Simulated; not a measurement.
# CoO2Cl, PBE with spin-orbit coupling: a self-consistent calculation at fixed positions

Program: an electronic-structure code (development build), plane waves with its own PAW datasets. The cell is a known structure type with other elements put in, at an estimated volume. It was generated, and needn't be a real material.

## Input

Lengths are in Å, energies in eV and positions fractional. Keys for the starting density, mixing and convergence are left out.

```yaml
crystal:
  lattice:
    - [3.38974397, 0.0, 0.0]
    - [-1.69487249, 2.93560704, 0.0]
    - [-1.69487249, 0.97853162, 5.21163372]
  atoms:
    - { symbol: Co, position: [0.0, 0.0, 0.0], spin: 3, spin_axis: [1.0, 0.0, 0.0] }
    - { symbol: O, position: [0.4051, 0.5949, 0.2153] }
    - { symbol: O, position: [0.5949, 0.4051, 0.7847] }
    - { symbol: Cl, position: [0.5, 0.5, 0.5] }
kpoints:
  mp_grid: { grid: [6, 6, 4], shift: [0.5, 0.5, 0.5] }
magnetization:
  noncollinear: true
  spin_orbit: true
scf:
  occupations: { method: fermi_dirac }
hamiltonian:
  pseudopotentials: { kind: paw_fr }
  xc: pbe
basis:
  ecutwfc: 420
```

## Result

- Free energy: -7333.2267 eV per cell, -1833.3067 eV per atom (its zero depends on the PAW datasets)
- Energy extrapolated to zero smearing: -7333.1461 eV per cell
- Valence electrons: 36
- k-points at the start of the run: 72
- Spin: spinor wavefunctions
- Total spin moment of the cell: about (0.0, -0.1, 1.8) μB

Electrons near each atom are the smooth valence density's integral over a sphere (radii in Å: Co 1.39, O 0.95, Cl 1.28). The spheres may overlap, only waves up to 11 Å⁻¹ are summed, and the values aren't ionic charges. The spin moments are the program's own, under a smooth weight round each atom that overlaps its neighbours', so an atom can show some of a neighbour's spin and they needn't add up to the total.

| Atom | Electrons | Spin moment (x, y, z), μB |
|---|---|---|
| Co 1 | 16.04 | -0.01, -0.10, 2.06 |
| O 2 | 5.91 | 0.00, 0.00, -0.01 |
| O 3 | 5.91 | 0.00, 0.00, -0.01 |
| Cl 4 | 8.31 | 0.00, 0.01, -0.21 |

Long-wave Fourier components of the smooth valence density, as its integral over the cell times exp(-iG·r), in electrons:

| h k l | d, Å | Re | Im |
|---|---|---|---|
| 0 0 1 | 5.212 | 11.9 | 0.00 |
| 0 1 0 | 2.885 | 2.04 | 0.00 |
| 1 0 0 | 2.885 | 2.04 | 0.00 |
| 1 -1 -1 | 2.885 | 2.04 | 0.00 |
| 0 1 1 | 2.748 | 17.9 | 0.00 |
| 1 -1 0 | 2.748 | 17.9 | 0.00 |
| 1 0 -1 | 2.748 | 17.9 | 0.00 |
| 0 0 2 | 2.606 | 7.35 | 0.00 |
| 0 1 -1 | 2.347 | 7.75 | 0.00 |
| 1 0 1 | 2.347 | 7.74 | 0.00 |
| 1 -1 -2 | 2.347 | 7.74 | 0.00 |
| 1 0 -2 | 2.140 | 14.9 | 0.00 |
| 1 -1 1 | 2.140 | 14.9 | 0.00 |
| 0 1 2 | 2.140 | 14.9 | 0.00 |

This state isn't known to be the ground state.
